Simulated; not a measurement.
# NaSn2As2, PBE: a self-consistent calculation at fixed positions

Program: an electronic-structure code (development build), plane waves with its own PAW datasets. The cell is strained, with displaced atoms. It was generated, and needn't be a real material.

## Input

Lengths are in Å, energies in eV and positions fractional. Keys for the starting density, mixing and convergence are left out.

```yaml
crystal:
  lattice:
    - [4.013331, 0.168942, -0.088005]
    - [-1.860357, 3.471907, 0.042552]
    - [-2.159866, 1.097139, 8.985126]
  atoms:
    - { symbol: Na, position: [0.960267, 0.965169, 0.969186] }
    - { symbol: Sn, position: [0.254901, 0.803199, 0.600577] }
    - { symbol: Sn, position: [0.841628, 0.273268, 0.376571] }
    - { symbol: As, position: [0.368447, 0.668724, 0.22199] }
    - { symbol: As, position: [0.623473, 0.388931, 0.773828] }
kpoints:
  mp_grid: { grid: [5, 5, 2], shift: [0.0, 0.0, 0.5] }
magnetization:
  spin_polarized: false
scf:
  occupations: { method: fermi_dirac, width: 0.0662 }
  lower_state_search: "off"
hamiltonian:
  pseudopotentials: { kind: paw }
  xc: pbe
basis:
  ecutwfc: 420
```

## Result

- Free energy: -23247.5720 eV per cell, -4649.5144 eV per atom (its zero depends on the PAW datasets)
- Energy extrapolated to zero smearing: -23247.5554 eV per cell
- Valence electrons: 67
- k-points at the start of the run: 25
- Spin: not polarised

Electrons near each atom are the smooth valence density's integral over a sphere (radii in Å: Na 1.40, Sn 1.40, As 1.40). The spheres may overlap, only waves up to 11 Å⁻¹ are summed, and the values aren't ionic charges.

| Atom | Electrons |
|---|---|
| Na 1 | 8.30 |
| Sn 2 | 12.21 |
| Sn 3 | 12.27 |
| As 4 | 14.02 |
| As 5 | 14.02 |

Long-wave Fourier components of the smooth valence density, as the integral over the cell of the density times exp(-iG·r), in electrons:

| h k l | d, Å | Re | Im |
|---|---|---|---|
| 0 0 1 | 8.935 | -6.73 | 0.30 |
| 0 0 2 | 4.468 | -12.9 | 2.76 |
| 1 0 0 | 3.564 | -3.92 | -0.13 |
| 1 0 -1 | 3.525 | 6.07 | 6.11 |
| 0 1 0 | 3.515 | -5.39 | 3.66 |
| 0 1 1 | 3.431 | 7.83 | 2.57 |
| 1 -1 -1 | 3.356 | -5.88 | -6.43 |
| 1 -1 0 | 3.236 | -11.6 | 0.71 |
| 0 1 -1 | 3.132 | -1.67 | 0.68 |
| 1 0 1 | 3.131 | -4.12 | 0.63 |
| 1 -1 -2 | 3.056 | 5.20 | -3.80 |
| 1 0 -2 | 3.053 | 39.5 | -8.01 |
| 0 0 3 | 2.978 | 4.20 | 5.00 |
| 0 1 2 | 2.961 | 38.1 | -0.40 |

This state isn't known to be the ground state.
